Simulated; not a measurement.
# Nb2Cl8, a composed functional: a self-consistent calculation at fixed positions

Program: an electronic-structure code (development build), plane waves with its own PAW datasets. The cell is a known structure type with other elements put in, then strained and with its atoms displaced. It was generated, and needn't be a real material. It carries a charge of -1 e.

## Input

Lengths are in Å, energies in eV and positions fractional. Keys for the starting density, mixing and convergence are left out.

```yaml
crystal:
  lattice:
    - [-4.080627, 3.885395, 3.639329]
    - [4.019495, -3.928608, 3.619504]
    - [4.104357, 3.952338, -3.687137]
  atoms:
    - { symbol: Nb, position: [0.10555, 0.825655, 0.210688] }
    - { symbol: Nb, position: [0.908728, 0.108965, 0.712925] }
    - { symbol: Cl, position: [0.320013, 0.737928, 0.527406] }
    - { symbol: Cl, position: [0.784336, 0.739786, 0.45376] }
    - { symbol: Cl, position: [0.739619, 0.78919, 0.941891] }
    - { symbol: Cl, position: [0.778955, 0.315739, 0.006401] }
    - { symbol: Cl, position: [0.635615, 0.205545, 0.491535] }
    - { symbol: Cl, position: [0.245202, 0.666851, 0.944505] }
    - { symbol: Cl, position: [0.27778, 0.184855, 0.054776] }
    - { symbol: Cl, position: [0.15428, 0.234684, 0.555024] }
kpoints:
  mp_grid: { grid: [4, 4, 3], shift: [0.5, 0.5, 0.5] }
magnetization:
  spin_polarized: false
scf:
  occupations: { method: fermi_dirac }
  lower_state_search: "off"
hamiltonian:
  pseudopotentials: { kind: paw }
  xc: { exchange: rpbe, correlation: pbe }
total_charge: -1
basis:
  ecutwfc: 420
```

## Result

- Free energy: -17786.5203 eV per cell, -1778.6520 eV per atom (its zero depends on the PAW datasets)
- Energy extrapolated to zero smearing: -17786.3285 eV per cell
- Valence electrons: 83
- k-points at the start of the run: 24
- Spin: not polarised

Electrons near each atom are the smooth valence density's integral over a sphere (radii in Å: Nb 1.40, Cl 1.28). The spheres may overlap, only waves up to 11 Å⁻¹ are summed, and the values aren't ionic charges.

| Atom | Electrons |
|---|---|
| Nb 1 | 11.06 |
| Nb 2 | 11.47 |
| Cl 3 | 6.25 |
| Cl 4 | 6.37 |
| Cl 5 | 6.28 |
| Cl 6 | 6.24 |
| Cl 7 | 6.30 |
| Cl 8 | 6.25 |
| Cl 9 | 6.26 |
| Cl 10 | 6.37 |

Long-wave Fourier components of the smooth valence density, as the integral over the cell of the density times exp(-iG·r), in electrons:

| h k l | d, Å | Re | Im |
|---|---|---|---|
| 0 0 1 | 5.656 | -0.20 | 2.90 |
| 1 -1 0 | 5.624 | 1.07 | 1.30 |
| 1 0 -1 | 5.457 | 10.8 | -3.93 |
| 0 1 0 | 5.368 | 12.3 | 2.83 |
| 0 1 -1 | 5.357 | -15.1 | 0.93 |
| 1 0 0 | 5.293 | 14.6 | -0.77 |
| 1 -1 -1 | 4.061 | 18.5 | -8.28 |
| 1 -1 1 | 3.919 | -20.9 | -2.46 |
| 1 1 -1 | 3.629 | -4.37 | -1.98 |
| 1 0 -2 | 3.262 | -3.94 | 7.45 |
| 2 -1 -1 | 3.235 | -0.63 | -10.5 |
| 1 -2 0 | 3.211 | 1.26 | 1.78 |
| 0 1 1 | 3.209 | 5.93 | 3.80 |
| 0 1 -2 | 3.203 | 0.95 | 3.60 |

This state isn't known to be the ground state.
